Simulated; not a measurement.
# NiTi, HSE06: a self-consistent calculation at fixed positions

Program: an electronic-structure code (development build), plane waves with its own PAW datasets. The cell is a known structure type with other elements put in, at an estimated volume. It was generated, and needn't be a real material.

## Input

Lengths are in Å, energies in eV and positions fractional. Keys for the starting density, mixing and convergence are left out.

```yaml
crystal:
  lattice:
    - [3.019057, 0.0, 0.0]
    - [0.0, 3.019057, 0.0]
    - [0.0, 0.0, 3.019057]
  atoms:
    - { symbol: Ni, position: [0.0, 0.0, 0.0], spin: 2.0 }
    - { symbol: Ti, position: [0.5, 0.5, 0.5], spin: -1.0 }
kpoints:
  mp_grid: { grid: [6, 6, 6], shift: [0, 0, 0] }
magnetization:
  spin_polarized: true
scf:
  occupations: { method: fermi_dirac }
hamiltonian:
  pseudopotentials: { kind: paw }
  xc: hse06
basis:
  ecutwfc: 420
```

## Result

- Free energy: -8337.5119 eV per cell, -4168.7559 eV per atom (its zero depends on the PAW datasets)
- Energy extrapolated to zero smearing: -8337.5049 eV per cell
- Valence electrons: 30
- k-points at the start of the run: 20
- Spin: collinear
- Total spin moment of the cell: about 2.0 μB

Electrons near each atom are the smooth valence density's integral over a sphere (radii in Å: Ni 1.38, Ti 1.40). The spheres may overlap, only waves up to 11 Å⁻¹ are summed, and the values aren't ionic charges. The spin moments are the program's own, from other spheres that don't overlap.

| Atom | Electrons | Spin moment, μB |
|---|---|---|
| Ni 1 | 17.76 | 1.21 |
| Ti 2 | 11.06 | 0.69 |

Long-wave Fourier components of the smooth valence density, as its integral over the cell times exp(-iG·r), in electrons:

| h k l | d, Å | Re | Im |
|---|---|---|---|
| 0 0 1 | 3.019 | 6.36 | 0.00 |
| 0 1 0 | 3.019 | 6.36 | 0.00 |
| 1 0 0 | 3.019 | 6.36 | 0.00 |
| 0 1 1 | 2.135 | 16.1 | 0.00 |
| 0 1 -1 | 2.135 | 16.1 | 0.00 |
| 1 0 1 | 2.135 | 16.1 | 0.00 |
| 1 0 -1 | 2.135 | 16.1 | 0.00 |
| 1 1 0 | 2.135 | 16.1 | 0.00 |
| 1 -1 0 | 2.135 | 16.1 | 0.00 |
| 1 1 1 | 1.743 | 5.24 | 0.00 |
| 1 1 -1 | 1.743 | 5.24 | 0.00 |
| 1 -1 1 | 1.743 | 5.24 | 0.00 |
| 1 -1 -1 | 1.743 | 5.24 | 0.00 |
| 0 0 2 | 1.510 | 11.0 | 0.00 |

This state isn't known to be the ground state.
